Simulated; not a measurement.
# Sm3Rh3Tl3, PBE: a self-consistent calculation at fixed positions

Program: an electronic-structure code (development build), plane waves with its own PAW datasets. The cell is a known structure type with other elements put in, then strained and with its atoms displaced. It was generated, and needn't be a real material.

## Input

Lengths are in Å, energies in eV and positions fractional. Keys for the starting density, mixing and convergence are left out.

```yaml
crystal:
  lattice:
    - [7.78176, 0.130082, -0.151815]
    - [-3.778225, 6.649848, -0.064115]
    - [-0.074904, -0.079773, 3.867687]
  atoms:
    - { symbol: Sm, position: [0.565745, 0.999577, 0.540042] }
    - { symbol: Sm, position: [0.405867, 0.40818, 0.526047] }
    - { symbol: Sm, position: [0.993762, 0.585721, 0.517235] }
    - { symbol: Rh, position: [0.018365, 0.004879, 0.548836] }
    - { symbol: Tl, position: [0.260884, 0.999933, 0.022079] }
    - { symbol: Tl, position: [0.752752, 0.751452, 0.974577] }
    - { symbol: Tl, position: [0.994133, 0.240278, 0.979337] }
    - { symbol: Rh, position: [0.323686, 0.666781, 0.026544] }
    - { symbol: Rh, position: [0.713459, 0.38094, 0.046063] }
kpoints:
  mp_grid: { grid: [3, 3, 5], shift: [0.0, 0.5, 0.5] }
magnetization:
  spin_polarized: false
scf:
  occupations: { method: fermi_dirac }
  lower_state_search: "off"
hamiltonian:
  pseudopotentials: { kind: paw }
  xc: pbe
basis:
  ecutwfc: 420
```

## Result

- Free energy: -78265.0817 eV per cell, -8696.1202 eV per atom (its zero depends on the PAW datasets)
- Energy extrapolated to zero smearing: -78263.9102 eV per cell
- Valence electrons: 138
- k-points at the start of the run: 23
- Spin: not polarised

Electrons near each atom are the smooth valence density's integral over a sphere (radii in Å: Sm 1.40, Rh 1.40, Tl 1.40). The spheres may overlap, only waves up to 11 Å⁻¹ are summed, and the values aren't ionic charges.

| Atom | Electrons |
|---|---|
| Sm 1 | 13.71 |
| Sm 2 | 13.71 |
| Sm 3 | 13.83 |
| Rh 4 | 16.39 |
| Tl 5 | 11.53 |
| Tl 6 | 11.46 |
| Tl 7 | 11.50 |
| Rh 8 | 16.20 |
| Rh 9 | 16.28 |

Long-wave Fourier components of the smooth valence density, as its integral over the cell times exp(-iG·r), in electrons:

| h k l | d, Å | Re | Im |
|---|---|---|---|
| 1 0 0 | 6.823 | 5.34 | -1.75 |
| 0 1 0 | 6.708 | -1.16 | 2.04 |
| 1 -1 0 | 6.634 | -0.43 | -3.67 |
| 1 1 0 | 3.932 | 12.7 | -6.31 |
| 2 -1 0 | 3.887 | 18.8 | -6.21 |
| 0 0 1 | 3.863 | 7.01 | 4.96 |
| 1 -2 0 | 3.823 | 14.4 | 6.91 |
| 1 0 -1 | 3.442 | -4.27 | -0.48 |
| 2 0 0 | 3.411 | 5.93 | 6.09 |
| 0 1 -1 | 3.408 | -9.86 | -3.27 |
| 1 -1 -1 | 3.356 | -5.36 | -4.03 |
| 0 2 0 | 3.354 | 17.1 | 0.38 |
| 1 -1 1 | 3.321 | -12.2 | 8.22 |
| 2 -2 0 | 3.317 | 13.2 | 0.62 |

This state isn't known to be the ground state.
